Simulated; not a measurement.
# ReTmO6Ba2, a composed functional: a self-consistent calculation at fixed positions

Program: an electronic-structure code (development build), plane waves with its own PAW datasets. The cell is a slab in vacuum. It was generated, and needn't be a real material.

## Input

Lengths are in Å, energies in eV and positions fractional. Keys for the starting density, mixing and convergence are left out.

```yaml
crystal:
  lattice:
    - [10.337103, 0.0, 0.0]
    - [-1.591991, 5.657442, 0.0]
    - [0.0, 0.0, 14.29486]
  atoms:
    - { symbol: Re, position: [0.408961, 0.755351, 0.139088] }
    - { symbol: Tm, position: [0.674911, 0.404605, 0.062937] }
    - { symbol: O, position: [0.030784, 0.104773, 0.104968] }
    - { symbol: O, position: [0.518272, 0.568297, 0.104678] }
    - { symbol: O, position: [0.29841, 0.714169, 0.019282] }
    - { symbol: O, position: [0.831384, 0.218819, 0.019599] }
    - { symbol: O, position: [0.533877, 0.086211, 0.113381] }
    - { symbol: O, position: [0.804617, 0.709266, 0.016227] }
    - { symbol: Ba, position: [0.304249, 0.202633, 0.008199] }
    - { symbol: Ba, position: [0.032657, 0.5815, 0.113139] }
kpoints:
  mp_grid: { grid: [2, 3, 1], shift: [0.0, 0.5, 0.0] }
magnetization:
  spin_polarized: false
scf:
  occupations: { method: fermi_dirac, width: 0.0596 }
  lower_state_search: "off"
hamiltonian:
  pseudopotentials: { kind: paw }
  xc: { exchange: { slater: 0.76, pbe: 0.24 }, correlation: pbe }
basis:
  ecutwfc: 420
```

## Result

- Free energy: -38126.0464 eV per cell, -3812.6046 eV per atom (its zero depends on the PAW datasets)
- Energy extrapolated to zero smearing: -38125.8977 eV per cell
- Valence electrons: 94
- k-points at the start of the run: 4
- Spin: not polarised

Electrons near each atom are the smooth valence density's integral over a sphere (radii in Å: Re 1.40, Tm 1.40, O 0.95, Ba 1.40). The spheres may overlap, only waves up to 11 Å⁻¹ are summed, and the values aren't ionic charges.

| Atom | Electrons |
|---|---|
| Re 1 | 13.68 |
| Tm 2 | 21.18 |
| O 3 | 5.29 |
| O 4 | 5.63 |
| O 5 | 5.48 |
| O 6 | 5.30 |
| O 7 | 5.51 |
| O 8 | 5.40 |
| Ba 9 | 7.29 |
| Ba 10 | 7.30 |

Long-wave Fourier components of the smooth valence density, as its integral over the cell times exp(-iG·r), in electrons:

| h k l | d, Å | Re | Im |
|---|---|---|---|
| 0 0 1 | 14.295 | 78.3 | -39.7 |
| 1 0 0 | 9.951 | -18.5 | 8.02 |
| 1 0 1 | 8.167 | -12.9 | 20.6 |
| 1 0 -1 | 8.167 | -14.8 | -1.07 |
| 0 0 2 | 7.147 | 42.5 | -57.7 |
| 1 0 2 | 5.805 | 1.91 | 27.0 |
| 1 0 -2 | 5.805 | -9.28 | -2.77 |
| 0 1 0 | 5.657 | -17.2 | -0.77 |
| 1 -1 0 | 5.615 | -9.84 | -9.71 |
| 0 1 1 | 5.260 | -11.1 | 2.83 |
| 0 1 -1 | 5.260 | -19.8 | -10.9 |
| 1 -1 1 | 5.226 | -5.92 | -4.08 |
| 1 -1 -1 | 5.226 | -6.79 | -19.1 |
| 2 0 0 | 4.975 | -1.97 | 2.28 |

This state isn't known to be the ground state.
